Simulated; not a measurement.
# SSr, a composed functional: a self-consistent calculation at fixed positions

Program: an electronic-structure code (development build), plane waves with its own PAW datasets. The cell matches entry 1538782 of the Crystallography Open Database, at 1.006 times its volume per atom.

## Input

Lengths are in Å, energies in eV and positions fractional. Keys for the starting density, mixing and convergence are left out.

```yaml
crystal:
  lattice:
    - [0.0, 3.01128, 3.01128]
    - [3.01128, 0.0, 3.01128]
    - [3.01128, 3.01128, 0.0]
  atoms:
    - { symbol: S, position: [0.0, 0.0, 0.0] }
    - { symbol: Sr, position: [0.5, 0.5, 0.5] }
kpoints:
  mp_grid: { grid: [5, 5, 5], shift: [0.0, 0.0, 0.0] }
magnetization:
  spin_polarized: false
scf:
  occupations: { method: tetrahedron }
  lower_state_search: "off"
hamiltonian:
  pseudopotentials: { kind: paw }
  xc: { exchange: { pbe: 0.15, rpbe: 0.85 }, correlation: lyp }
basis:
  ecutwfc: 420
```

## Result

- Free energy: -4459.7785 eV per cell, -2229.8892 eV per atom (its zero depends on the PAW datasets)
- Valence electrons: 16
- k-points at the start of the run: 10
- Spin: not polarised

Electrons near each atom are the smooth valence density's integral over a sphere (radii in Å: S 1.32, Sr 1.40). The spheres may overlap, only waves up to 11 Å⁻¹ are summed, and the values aren't ionic charges.

| Atom | Electrons |
|---|---|
| S 1 | 5.42 |
| Sr 2 | 8.04 |

Long-wave Fourier components of the smooth valence density, as its integral over the cell times exp(-iG·r), in electrons:

| h k l | d, Å | Re | Im |
|---|---|---|---|
| 0 0 1 | 3.477 | -2.00 | 0.00 |
| 0 1 0 | 3.477 | -2.00 | 0.00 |
| 1 0 0 | 3.477 | -2.00 | 0.00 |
| 1 1 1 | 3.477 | -2.00 | 0.00 |
| 0 1 1 | 3.011 | 7.45 | 0.00 |
| 1 0 1 | 3.011 | 7.45 | 0.00 |
| 1 1 0 | 3.011 | 7.45 | 0.00 |
| 0 1 -1 | 2.129 | 3.71 | 0.00 |
| 1 0 -1 | 2.129 | 3.71 | 0.00 |
| 1 1 2 | 2.129 | 3.71 | 0.00 |
| 1 2 1 | 2.129 | 3.71 | 0.00 |
| 1 -1 0 | 2.129 | 3.71 | 0.00 |
| 2 1 1 | 2.129 | 3.71 | 0.00 |
| 0 1 2 | 1.816 | -1.39 | 0.00 |

This state isn't known to be the ground state.
